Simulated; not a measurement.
# Nb2MnBa3O9, a composed functional +U: a self-consistent calculation at fixed positions

Program: an electronic-structure code (development build), plane waves with its own PAW datasets. The cell matches entry 1528696 of the Crystallography Open Database, at 0.964 times its volume per atom.

## Input

Lengths are in Å, energies in eV and positions fractional. Keys for the starting density, mixing and convergence are left out.

```yaml
crystal:
  lattice:
    - [5.74169995, 0.0, 0.0]
    - [-2.87084504, 4.97245407, 0.0]
    - [0.0, 0.0, 7.05667745]
  atoms:
    - { symbol: Nb, position: [0.3333, 0.6667, 0.174] }
    - { symbol: Nb, position: [0.6667, 0.3333, 0.826] }
    - { symbol: Mn, position: [0.0, 0.0, 0.5] }
    - { symbol: Ba, position: [0.0, 0.0, 0.0] }
    - { symbol: Ba, position: [0.3333, 0.6667, 0.6659] }
    - { symbol: Ba, position: [0.6667, 0.3333, 0.3341] }
    - { symbol: O, position: [0.5, 0.0, 0.0] }
    - { symbol: O, position: [0.0, 0.5, 0.0] }
    - { symbol: O, position: [0.5, 0.5, 0.0] }
    - { symbol: O, position: [0.1732, 0.3464, 0.3216] }
    - { symbol: O, position: [0.6536, 0.8268, 0.3216] }
    - { symbol: O, position: [0.1732, 0.8268, 0.3216] }
    - { symbol: O, position: [0.3464, 0.1732, 0.6784] }
    - { symbol: O, position: [0.8268, 0.6536, 0.6784] }
    - { symbol: O, position: [0.8268, 0.1732, 0.6784] }
kpoints:
  mp_grid: { grid: [4, 4, 3], shift: [0.0, 0.0, 0.5] }
magnetization:
  spin_polarized: true
scf:
  occupations: { method: cold, width: 0.0292 }
hamiltonian:
  pseudopotentials: { kind: paw }
  xc: { exchange: b88, correlation: lyp }
  hubbard:
    projectors: all-electron-ortho-atomic
    sites:
      - { species: Mn, l: d, u_eff: 1.23 }
      - { species: Nb, l: d, u_eff: 2.9 }
total_charge: 1
basis:
  ecutwfc: 420
```

## Result

- Free energy: -36090.8521 eV per cell, -2406.0568 eV per atom (its zero depends on the PAW datasets)
- Energy extrapolated to zero smearing: -36090.8517 eV per cell
- Valence electrons: 124
- k-points at the start of the run: 17
- Spin: collinear
- Total spin moment of the cell: about 4.0 μB

Electrons near each atom are the smooth valence density's integral over a sphere (radii in Å: Nb 1.40, Mn 1.40, Ba 1.40, O 0.95). The spheres may overlap, only waves up to 11 Å⁻¹ are summed, and the values aren't ionic charges. The spin moments are the program's own, from other spheres that don't overlap.

| Atom | Electrons | Spin moment, μB |
|---|---|---|
| Nb 1 | 12.12 | 0.02 |
| Nb 2 | 12.12 | 0.02 |
| Mn 3 | 14.19 | 3.55 |
| Ba 4 | 7.40 | 0.00 |
| Ba 5 | 7.39 | 0.00 |
| Ba 6 | 7.39 | 0.00 |
| O 7 | 5.76 | -0.01 |
| O 8 | 5.76 | -0.01 |
| O 9 | 5.76 | -0.01 |
| O 10 | 5.75 | 0.00 |
| O 11 | 5.75 | 0.00 |
| O 12 | 5.75 | 0.00 |
| O 13 | 5.75 | 0.00 |
| O 14 | 5.75 | 0.00 |
| O 15 | 5.75 | 0.00 |

Long-wave Fourier components of the smooth valence density, as its integral over the cell times exp(-iG·r), in electrons:

| h k l | d, Å | Re | Im |
|---|---|---|---|
| 0 0 1 | 7.057 | -1.23 | 0.00 |
| 0 1 0 | 4.973 | 1.42 | 0.00 |
| 1 0 0 | 4.973 | 1.42 | 0.00 |
| 1 -1 0 | 4.973 | 1.40 | 0.00 |
| 1 0 1 | 4.065 | -28.6 | 0.00 |
| 1 0 -1 | 4.065 | -0.41 | 0.00 |
| 0 1 1 | 4.065 | -0.41 | 0.00 |
| 0 1 -1 | 4.065 | -28.6 | 0.00 |
| 1 -1 1 | 4.065 | -0.42 | 0.00 |
| 1 -1 -1 | 4.065 | -28.6 | 0.00 |
| 0 0 2 | 3.528 | -1.30 | 0.00 |
| 0 1 2 | 2.877 | 19.1 | 0.00 |
| 0 1 -2 | 2.877 | 4.87 | 0.00 |
| 1 0 2 | 2.877 | 4.87 | 0.00 |

This state isn't known to be the ground state.
